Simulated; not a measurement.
# CoV2O6Cl, PBE: a self-consistent calculation at fixed positions

Program: an electronic-structure code (development build), plane waves with its own PAW datasets. The cell is a crystal's, with a point defect. It was generated, and needn't be a real material.

## Input

Lengths are in Å, energies in eV and positions fractional. Keys for the starting density, mixing and convergence are left out.

```yaml
crystal:
  lattice:
    - [-0.004951, 3.897632, 0.007758]
    - [5.146527, -1.955347, -0.009356]
    - [2.7125, -0.017064, -6.827599]
  atoms:
    - { symbol: Co, position: [0.025948, 0.991683, 0.992778] }
    - { symbol: V, position: [0.75991, 0.605588, 0.643867] }
    - { symbol: V, position: [0.191048, 0.390091, 0.32875] }
    - { symbol: O, position: [0.664778, 0.301472, 0.905618] }
    - { symbol: O, position: [0.398814, 0.705433, 0.080941] }
    - { symbol: O, position: [0.980596, 0.92049, 0.747128] }
    - { symbol: O, position: [0.001396, 0.073, 0.299613] }
    - { symbol: O, position: [0.756037, 0.40599, 0.445526] }
    - { symbol: O, position: [0.304286, 0.609642, 0.566858] }
    - { symbol: Cl, position: [0.516791, 0.02355, 0.789268] }
kpoints:
  mp_grid: { grid: [5, 4, 3], shift: [0.0, 0.0, 0.5] }
magnetization:
  spin_polarized: false
scf:
  occupations: { method: fermi_dirac }
  lower_state_search: "off"
hamiltonian:
  pseudopotentials: { kind: paw }
  xc: pbe
basis:
  ecutwfc: 420
```

## Result

- Free energy: -15427.2581 eV per cell, -1542.7258 eV per atom (its zero depends on the PAW datasets)
- Energy extrapolated to zero smearing: -15427.0741 eV per cell
- Valence electrons: 86
- k-points at the start of the run: 31
- Spin: not polarised

Electrons near each atom are the smooth valence density's integral over a sphere (radii in Å: Co 1.39, V 1.40, O 0.95, Cl 1.28). The spheres may overlap, only waves up to 11 Å⁻¹ are summed, and the values aren't ionic charges.

| Atom | Electrons |
|---|---|
| Co 1 | 16.24 |
| V 2 | 12.40 |
| V 3 | 12.74 |
| O 4 | 5.50 |
| O 5 | 5.50 |
| O 6 | 5.57 |
| O 7 | 5.57 |
| O 8 | 5.58 |
| O 9 | 5.58 |
| Cl 10 | 6.37 |

Long-wave Fourier components of the smooth valence density, as its integral over the cell times exp(-iG·r), in electrons:

| h k l | d, Å | Re | Im |
|---|---|---|---|
| 0 0 1 | 6.825 | 1.88 | 6.47 |
| 0 1 1 | 4.847 | 16.5 | 6.41 |
| 0 1 0 | 4.779 | 1.28 | 0.52 |
| 1 -1 0 | 3.610 | 16.5 | 0.00 |
| 1 0 0 | 3.608 | 14.9 | 0.95 |
| 0 1 2 | 3.445 | 24.3 | 9.71 |
| 0 0 2 | 3.412 | 5.32 | 4.27 |
| 1 -1 -1 | 3.399 | -11.8 | -0.50 |
| 1 0 1 | 3.386 | -10.6 | -8.69 |
| 0 1 -1 | 3.372 | 35.0 | -3.93 |
| 1 0 -1 | 3.024 | 18.8 | 1.95 |
| 1 -1 1 | 3.017 | 23.1 | -3.88 |
| 1 -1 -2 | 2.679 | 2.04 | -1.81 |
| 1 0 2 | 2.667 | 4.28 | 6.01 |

This state isn't known to be the ground state.
